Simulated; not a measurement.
# In4O6, PBEsol: a self-consistent calculation at fixed positions

Program: an electronic-structure code (development build), plane waves with its own PAW datasets. The cell matches entry 4343793 of the Crystallography Open Database, at 1.047 times its volume per atom.

## Input

Lengths are in Å, energies in eV and positions fractional. Keys for the starting density, mixing and convergence are left out.

```yaml
crystal:
  lattice:
    - [2.785959, 4.825421, 0.0]
    - [-2.785959, 4.825421, 0.0]
    - [0.0, -3.216947, 4.911523]
  atoms:
    - { symbol: In, position: [0.35731, 0.35731, 0.07193] }
    - { symbol: In, position: [0.14269, 0.14269, 0.42807] }
    - { symbol: In, position: [0.64269, 0.64269, 0.92807] }
    - { symbol: In, position: [0.85731, 0.85731, 0.57193] }
    - { symbol: O, position: [0.548, 0.952, 0.75] }
    - { symbol: O, position: [0.25, 0.548, 0.75] }
    - { symbol: O, position: [0.952, 0.25, 0.75] }
    - { symbol: O, position: [0.452, 0.048, 0.25] }
    - { symbol: O, position: [0.75, 0.452, 0.25] }
    - { symbol: O, position: [0.048, 0.75, 0.25] }
kpoints:
  mp_grid: { grid: [4, 4, 4], shift: [0.0, 0.0, 0.0] }
magnetization:
  spin_polarized: false
scf:
  occupations: { method: fermi_dirac, width: 0.1033 }
  lower_state_search: "off"
hamiltonian:
  pseudopotentials: { kind: paw }
  xc: pbesol
basis:
  ecutwfc: 420
```

## Result

- Free energy: -25467.4963 eV per cell, -2546.7496 eV per atom (its zero depends on the PAW datasets)
- Energy extrapolated to zero smearing: -25467.4947 eV per cell
- Valence electrons: 88
- k-points at the start of the run: 13
- Spin: not polarised

Electrons near each atom are the smooth valence density's integral over a sphere (radii in Å: In 1.40, O 0.95). The spheres may overlap, only waves up to 11 Å⁻¹ are summed, and the values aren't ionic charges.

| Atom | Electrons |
|---|---|
| In 1 | 11.56 |
| In 2 | 11.56 |
| In 3 | 11.56 |
| In 4 | 11.56 |
| O 5 | 5.64 |
| O 6 | 5.64 |
| O 7 | 5.64 |
| O 8 | 5.64 |
| O 9 | 5.64 |
| O 10 | 5.64 |

Long-wave Fourier components of the smooth valence density, as its integral over the cell times exp(-iG·r), in electrons:

| h k l | d, Å | Re | Im |
|---|---|---|---|
| 0 1 -1 | 4.037 | -12.3 | 0.00 |
| 1 0 -1 | 4.037 | -12.3 | 0.00 |
| 1 1 0 | 4.037 | -12.3 | 0.00 |
| 0 1 1 | 2.928 | -22.9 | 0.00 |
| 1 0 1 | 2.928 | -22.9 | 0.00 |
| 1 1 -2 | 2.928 | -22.9 | 0.00 |
| 1 2 -1 | 2.786 | 16.0 | 0.00 |
| 1 -1 0 | 2.786 | 16.0 | 0.00 |
| 2 1 -1 | 2.786 | 16.0 | 0.00 |
| 0 0 2 | 2.456 | -7.43 | 0.00 |
| 1 2 0 | 2.423 | -18.7 | 0.00 |
| 1 2 -2 | 2.423 | 18.7 | 0.00 |
| 1 -1 1 | 2.423 | -18.7 | 0.00 |
| 1 -1 -1 | 2.423 | 18.7 | 0.00 |

This state isn't known to be the ground state.
